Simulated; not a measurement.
# B2Be4O6F2, r2SCAN: a self-consistent calculation at fixed positions

Program: an electronic-structure code (development build), plane waves with its own PAW datasets. The cell is a slab in vacuum. It was generated, and needn't be a real material.

## Input

Lengths are in Å, energies in eV and positions fractional. Keys for the starting density, mixing and convergence are left out.

```yaml
crystal:
  lattice:
    - [4.498047, 0.0, 0.0]
    - [2.125599, 8.544036, 0.0]
    - [0.0, 0.0, 20.17168973]
  atoms:
    - { symbol: B, position: [0.202891, 0.247129, 0.4225086] }
    - { symbol: B, position: [0.480444, 0.709501, 0.51857456] }
    - { symbol: Be, position: [0.194502, 0.256641, 0.55262766] }
    - { symbol: Be, position: [0.755404, 0.160743, 0.48236967] }
    - { symbol: Be, position: [0.021632, 0.627747, 0.57861735] }
    - { symbol: Be, position: [0.927949, 0.79318, 0.4574822] }
    - { symbol: O, position: [0.062865, 0.223098, 0.4796883] }
    - { symbol: O, position: [0.512567, 0.247161, 0.42138265] }
    - { symbol: O, position: [0.576219, 0.199909, 0.55363346] }
    - { symbol: O, position: [0.616912, 0.735389, 0.45764019] }
    - { symbol: O, position: [0.168592, 0.712326, 0.51793444] }
    - { symbol: O, position: [0.63951, 0.685266, 0.57639882] }
    - { symbol: F, position: [0.108583, 0.44388, 0.56732887] }
    - { symbol: F, position: [0.835463, 0.977424, 0.469775] }
kpoints:
  mp_grid: { grid: [4, 2, 1], shift: [0.5, 0.5, 0.0] }
magnetization:
  spin_polarized: false
scf:
  occupations: { method: fermi_dirac }
  lower_state_search: "off"
hamiltonian:
  pseudopotentials: { kind: paw }
  xc: r2scan
efield:
  axis: 3
  dipole_correction: true
  amplitude: 0.187
basis:
  ecutwfc: 500
```

## Result

- Free energy: -5726.2750 eV per cell, -409.0196 eV per atom (its zero depends on the PAW datasets)
- Energy extrapolated to zero smearing: -5726.2484 eV per cell
- Valence electrons: 64
- k-points at the start of the run: 4
- Spin: not polarised

Electrons near each atom are the smooth valence density's integral over a sphere (radii in Å: B 1.15, Be 1.31, O 0.95, F 0.96). The spheres may overlap, only waves up to 11 Å⁻¹ are summed, and the values aren't ionic charges.

| Atom | Electrons |
|---|---|
| B 1 | 4.09 |
| B 2 | 5.13 |
| Be 3 | 3.27 |
| Be 4 | 4.42 |
| Be 5 | 3.42 |
| Be 6 | 3.60 |
| O 7 | 5.99 |
| O 8 | 5.78 |
| O 9 | 5.67 |
| O 10 | 5.89 |
| O 11 | 5.98 |
| O 12 | 5.91 |
| F 13 | 6.81 |
| F 14 | 6.82 |

Long-wave Fourier components of the smooth valence density, as the integral over the cell of the density times exp(-iG·r), in electrons:

| h k l | d, Å | Re | Im |
|---|---|---|---|
| 0 0 1 | 20.172 | -59.8 | 1.59 |
| 0 0 2 | 10.086 | 48.4 | -2.71 |
| 0 1 0 | 8.544 | -1.43 | -1.94 |
| 0 1 1 | 7.867 | -2.57 | -3.95 |
| 0 1 -1 | 7.867 | 4.02 | 6.60 |
| 0 0 3 | 6.724 | -32.7 | 2.98 |
| 0 1 2 | 6.519 | 6.52 | 9.83 |
| 0 1 -2 | 6.519 | -4.15 | -9.20 |
| 0 1 3 | 5.284 | -9.10 | -14.4 |
| 0 1 -3 | 5.284 | 1.72 | 9.55 |
| 0 0 4 | 5.043 | 16.2 | -2.21 |
| 1 0 0 | 4.365 | -2.03 | 4.36 |
| 0 1 4 | 4.343 | 9.65 | 16.8 |
| 0 1 -4 | 4.343 | 2.42 | -8.10 |

This state isn't known to be the ground state.
